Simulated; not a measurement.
# As4La4, a composed functional: a self-consistent calculation at fixed positions

Program: an electronic-structure code (development build), plane waves with its own PAW datasets. The cell is a known structure type with other elements put in, at an estimated volume. It was generated, and needn't be a real material.

## Input

Lengths are in Å, energies in eV and positions fractional. Keys for the starting density, mixing and convergence are left out.

```yaml
crystal:
  lattice:
    - [4.660288, 0.0, 0.0]
    - [2.330144, -7.03592, 0.0]
    - [0.0, 0.0, -6.894855]
  atoms:
    - { symbol: As, position: [0.40206, 0.19588, 0.44428] }
    - { symbol: As, position: [0.59794, 0.80412, 0.94428] }
    - { symbol: As, position: [0.59794, 0.80412, 0.55572] }
    - { symbol: As, position: [0.40206, 0.19588, 0.05572] }
    - { symbol: La, position: [0.04827, 0.90346, 0.25] }
    - { symbol: La, position: [0.95173, 0.09654, 0.75] }
    - { symbol: La, position: [0.22565, 0.5487, 0.75] }
    - { symbol: La, position: [0.77435, 0.4513, 0.25] }
kpoints:
  mp_grid: { grid: [4, 3, 3], shift: [0.0, 0.5, 0.5] }
magnetization:
  spin_polarized: false
scf:
  occupations: { method: fermi_dirac }
  lower_state_search: "off"
hamiltonian:
  pseudopotentials: { kind: paw }
  xc: { exchange: { pbe: 0.49, rpbe: 0.51 }, correlation: lda }
basis:
  ecutwfc: 420
```

## Result

- Free energy: -44871.3862 eV per cell, -5608.9233 eV per atom (its zero depends on the PAW datasets)
- Energy extrapolated to zero smearing: -44871.2722 eV per cell
- Valence electrons: 104
- k-points at the start of the run: 14
- Spin: not polarised

Electrons near each atom are the smooth valence density's integral over a sphere (radii in Å: As 1.40, La 1.40). The spheres may overlap, only waves up to 11 Å⁻¹ are summed, and the values aren't ionic charges.

| Atom | Electrons |
|---|---|
| As 1 | 14.11 |
| As 2 | 14.11 |
| As 3 | 14.11 |
| As 4 | 14.11 |
| La 5 | 8.24 |
| La 6 | 8.24 |
| La 7 | 8.22 |
| La 8 | 8.22 |

Long-wave Fourier components of the smooth valence density, as its integral over the cell times exp(-iG·r), in electrons:

| h k l | d, Å | Re | Im |
|---|---|---|---|
| 0 1 0 | 7.036 | 16.1 | 0.00 |
| 0 1 1 | 4.925 | -12.6 | 0.00 |
| 0 1 -1 | 4.925 | 12.6 | 0.00 |
| 1 0 0 | 4.424 | -25.8 | 0.00 |
| 1 1 0 | 4.424 | -25.8 | 0.00 |
| 1 0 1 | 3.723 | -1.47 | 0.00 |
| 1 0 -1 | 3.723 | 1.47 | 0.00 |
| 1 1 1 | 3.723 | 1.47 | 0.00 |
| 1 1 -1 | 3.723 | -1.47 | 0.00 |
| 0 2 0 | 3.518 | -22.8 | 0.00 |
| 0 0 2 | 3.447 | 14.0 | 0.00 |
| 1 2 0 | 3.306 | 13.5 | 0.00 |
| 1 -1 0 | 3.306 | 13.5 | 0.00 |
| 0 2 1 | 3.134 | 4.20 | 0.00 |

This state isn't known to be the ground state.
